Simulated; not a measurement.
# Fe2O2, PBE +U: a self-consistent calculation at fixed positions

Program: an electronic-structure code (development build), plane waves with its own PAW datasets. The cell is a known structure type with other elements put in, at an estimated volume. It was generated, and needn't be a real material.

## Input

Lengths are in Å, energies in eV and positions fractional. Keys for the starting density, mixing and convergence are left out.

```yaml
crystal:
  lattice:
    - [2.15804792, 2.15804792, 0.0]
    - [-2.15804792, 2.15804792, 0.0]
    - [0.0, 0.0, 4.31609585]
  atoms:
    - { symbol: Fe, position: [0.0, 0.0, 0.0], spin: 4.0 }
    - { symbol: Fe, position: [0.5, 0.5, 0.5], spin: 4.0 }
    - { symbol: O, position: [0.0, 0.0, 0.5] }
    - { symbol: O, position: [0.5, 0.5, 0.0] }
kpoints:
  mp_grid: { grid: [6, 6, 4], shift: [0.5, 0.5, 0.5] }
magnetization:
  spin_polarized: true
scf:
  occupations: { method: fermi_dirac, width: 0.0829 }
hamiltonian:
  pseudopotentials: { kind: paw }
  xc: pbe
  hubbard:
    projectors: all-electron-ortho-atomic
    sites: [{ species: Fe, l: d, u_eff: 4.53 }]
basis:
  ecutwfc: 420
```

## Result

- Free energy: -10091.7960 eV per cell, -2522.9490 eV per atom (its zero depends on the PAW datasets)
- Energy extrapolated to zero smearing: -10091.7960 eV per cell
- Valence electrons: 44
- k-points at the start of the run: 72 (the crystal's symmetry wasn't imposed)
- Spin: collinear
- Total spin moment of the cell: about 8.0 μB

Electrons near each atom are the smooth valence density's integral over a sphere (radii in Å: Fe 1.40, O 0.95). The spheres may overlap, only waves up to 11 Å⁻¹ are summed, and the values aren't ionic charges. The spin moments are the program's own, from other spheres that don't overlap.

| Atom | Electrons | Spin moment, μB |
|---|---|---|
| Fe 1 | 15.43 | 3.49 |
| Fe 2 | 15.43 | 3.49 |
| O 3 | 5.75 | 0.20 |
| O 4 | 5.75 | 0.20 |

Long-wave Fourier components of the smooth valence density, as its integral over the cell times exp(-iG·r), in electrons:

| h k l | d, Å | Re | Im |
|---|---|---|---|
| 0 1 1 | 2.492 | 12.3 | 0.00 |
| 0 1 -1 | 2.492 | 12.5 | 0.00 |
| 1 0 1 | 2.492 | 12.4 | 0.00 |
| 1 0 -1 | 2.492 | 12.4 | 0.00 |
| 0 0 2 | 2.158 | 24.8 | 0.00 |
| 1 1 0 | 2.158 | 24.8 | 0.00 |
| 1 -1 0 | 2.158 | 24.8 | 0.00 |
| 1 1 -1 | 1.930 | 0.26 | 0.00 |
| 1 -1 1 | 1.930 | -0.26 | 0.00 |
| 1 0 2 | 1.762 | -0.16 | 0.00 |
| 1 0 -2 | 1.762 | 0.16 | 0.00 |
| 1 1 2 | 1.526 | 15.9 | 0.00 |
| 1 1 -2 | 1.526 | 16.3 | 0.00 |
| 1 -1 2 | 1.526 | 16.3 | 0.00 |

This state isn't known to be the ground state.
